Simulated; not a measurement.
# Gd3Zn11, a composed functional: a self-consistent calculation at fixed positions

Program: an electronic-structure code (development build), plane waves with its own PAW datasets. The cell is strained, with displaced atoms. It was generated, and needn't be a real material.

## Input

Lengths are in Å, energies in eV and positions fractional. Keys for the starting density, mixing and convergence are left out.

```yaml
crystal:
  lattice:
    - [-2.13719, 6.400189, 4.352145]
    - [4.446663, 0.086093, -0.041011]
    - [2.391459, 6.494163, -4.363789]
  atoms:
    - { symbol: Gd, position: [0.002341, 0.923154, 0.011023] }
    - { symbol: Zn, position: [0.50352, 0.532202, 0.507904] }
    - { symbol: Gd, position: [0.319529, 0.977274, 0.29655] }
    - { symbol: Gd, position: [0.732944, 0.035431, 0.692975] }
    - { symbol: Zn, position: [0.406771, 0.197976, 0.878352] }
    - { symbol: Zn, position: [0.166738, 0.273198, 0.621319] }
    - { symbol: Zn, position: [0.593706, 0.722361, 0.126769] }
    - { symbol: Zn, position: [0.848275, 0.702029, 0.375111] }
    - { symbol: Zn, position: [0.708818, 0.323363, 0.989075] }
    - { symbol: Zn, position: [0.009039, 0.299489, 0.366347] }
    - { symbol: Zn, position: [0.309098, 0.718036, 0.016379] }
    - { symbol: Zn, position: [0.020283, 0.638408, 0.676976] }
    - { symbol: Zn, position: [0.698915, 0.20549, 0.327856] }
    - { symbol: Zn, position: [0.301155, 0.849774, 0.715344] }
kpoints:
  mp_grid: { grid: [3, 5, 3], shift: [0.5, 0.0, 0.5] }
magnetization:
  spin_polarized: false
scf:
  occupations: { method: gaussian, width: 0.0297 }
  lower_state_search: "off"
hamiltonian:
  pseudopotentials: { kind: paw }
  xc: { exchange: rpbe, correlation: lyp }
basis:
  ecutwfc: 420
```

## Result

- Free energy: -64555.2488 eV per cell, -4611.0892 eV per atom (its zero depends on the PAW datasets)
- Energy extrapolated to zero smearing: -64555.2451 eV per cell
- Valence electrons: 186
- k-points at the start of the run: 23
- Spin: not polarised

Electrons near each atom are the smooth valence density's integral over a sphere (radii in Å: Gd 1.40, Zn 1.40). The spheres may overlap, only waves up to 11 Å⁻¹ are summed, and the values aren't ionic charges.

| Atom | Electrons |
|---|---|
| Gd 1 | 16.00 |
| Zn 2 | 11.37 |
| Gd 3 | 15.92 |
| Gd 4 | 15.95 |
| Zn 5 | 11.90 |
| Zn 6 | 11.61 |
| Zn 7 | 11.46 |
| Zn 8 | 11.56 |
| Zn 9 | 11.45 |
| Zn 10 | 11.47 |
| Zn 11 | 11.95 |
| Zn 12 | 11.51 |
| Zn 13 | 11.43 |
| Zn 14 | 11.53 |

Long-wave Fourier components of the smooth valence density, as its integral over the cell times exp(-iG·r), in electrons:

| h k l | d, Å | Re | Im |
|---|---|---|---|
| 0 0 1 | 7.200 | -3.32 | 1.03 |
| 1 0 0 | 7.191 | -1.92 | -0.79 |
| 1 0 1 | 6.444 | 2.64 | 1.55 |
| 1 0 -1 | 4.337 | -20.7 | -5.95 |
| 0 1 1 | 4.252 | 16.8 | 14.1 |
| 1 -1 0 | 4.151 | -11.9 | -8.86 |
| 1 -1 -1 | 3.985 | 2.14 | -9.43 |
| 0 1 0 | 3.925 | 17.1 | 4.48 |
| 1 0 2 | 3.851 | -5.45 | 2.79 |
| 2 0 1 | 3.848 | 3.28 | -1.73 |
| 0 0 2 | 3.600 | 0.69 | 1.14 |
| 2 0 0 | 3.596 | -10.4 | 4.95 |
| 0 1 2 | 3.445 | 0.74 | 5.37 |
| 1 1 1 | 3.404 | -3.94 | 1.56 |

This state isn't known to be the ground state.
